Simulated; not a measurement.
# In2N4H4, LDA: a self-consistent calculation at fixed positions

Program: an electronic-structure code (development build), plane waves with its own PAW datasets. The cell is a known structure type with other elements put in, at an estimated volume. It was generated, and needn't be a real material.

## Input

Lengths are in Å, energies in eV and positions fractional. Keys for the starting density, mixing and convergence are left out.

```yaml
crystal:
  lattice:
    - [3.273148, 0.0, 0.0]
    - [1.636574, -5.88247, 0.0]
    - [0.0, 0.0, -5.837933]
  atoms:
    - { symbol: In, position: [0.182, 0.636, 0.75] }
    - { symbol: In, position: [0.818, 0.364, 0.25] }
    - { symbol: "N", position: [0.5583, 0.8834, 0.7466] }
    - { symbol: "N", position: [0.4417, 0.1166, 0.2466] }
    - { symbol: "N", position: [0.7994, 0.4012, 0.8033] }
    - { symbol: "N", position: [0.2006, 0.5988, 0.3033] }
    - { symbol: H, position: [0.5058, 0.9884, 0.5882] }
    - { symbol: H, position: [0.4942, 0.0116, 0.0882] }
    - { symbol: H, position: [0.9001, 0.1998, 0.8086] }
    - { symbol: H, position: [0.0999, 0.8002, 0.3086] }
kpoints:
  mp_grid: { grid: [6, 3, 3], shift: [0.0, 0.0, 0.0] }
magnetization:
  spin_polarized: false
scf:
  occupations: { method: tetrahedron }
  lower_state_search: "off"
hamiltonian:
  pseudopotentials: { kind: paw }
  xc: lda
basis:
  ecutwfc: 420
```

## Result

- Free energy: -12468.0756 eV per cell, -1246.8076 eV per atom (its zero depends on the PAW datasets)
- Valence electrons: 50
- k-points at the start of the run: 20
- Spin: not polarised

Electrons near each atom are the smooth valence density's integral over a sphere (radii in Å: In 1.40, N 1.02, H 0.66). The spheres may overlap, only waves up to 11 Å⁻¹ are summed, and the values aren't ionic charges.

| Atom | Electrons |
|---|---|
| In 1 | 11.63 |
| In 2 | 11.63 |
| N 3 | 4.79 |
| N 4 | 4.79 |
| N 5 | 4.77 |
| N 6 | 4.77 |
| H 7 | 0.78 |
| H 8 | 0.78 |
| H 9 | 0.68 |
| H 10 | 0.68 |

Long-wave Fourier components of the smooth valence density, as its integral over the cell times exp(-iG·r), in electrons:

| h k l | d, Å | Re | Im |
|---|---|---|---|
| 0 1 0 | 5.883 | -12.8 | 0.00 |
| 0 1 1 | 4.144 | -14.0 | -2.32 |
| 0 1 -1 | 4.144 | 14.0 | -2.32 |
| 1 0 0 | 3.153 | 1.70 | 0.00 |
| 1 1 0 | 3.153 | 1.70 | 0.00 |
| 0 2 0 | 2.941 | 1.08 | 0.00 |
| 0 0 2 | 2.919 | -26.9 | 3.59 |
| 1 0 1 | 2.775 | 4.21 | 2.13 |
| 1 0 -1 | 2.775 | -4.21 | 2.13 |
| 1 1 1 | 2.775 | -4.21 | -2.12 |
| 1 1 -1 | 2.775 | 4.21 | -2.12 |
| 0 2 1 | 2.627 | 2.27 | 1.46 |
| 0 2 -1 | 2.627 | -2.27 | 1.46 |
| 0 1 2 | 2.615 | 8.30 | -3.80 |

This state isn't known to be the ground state.
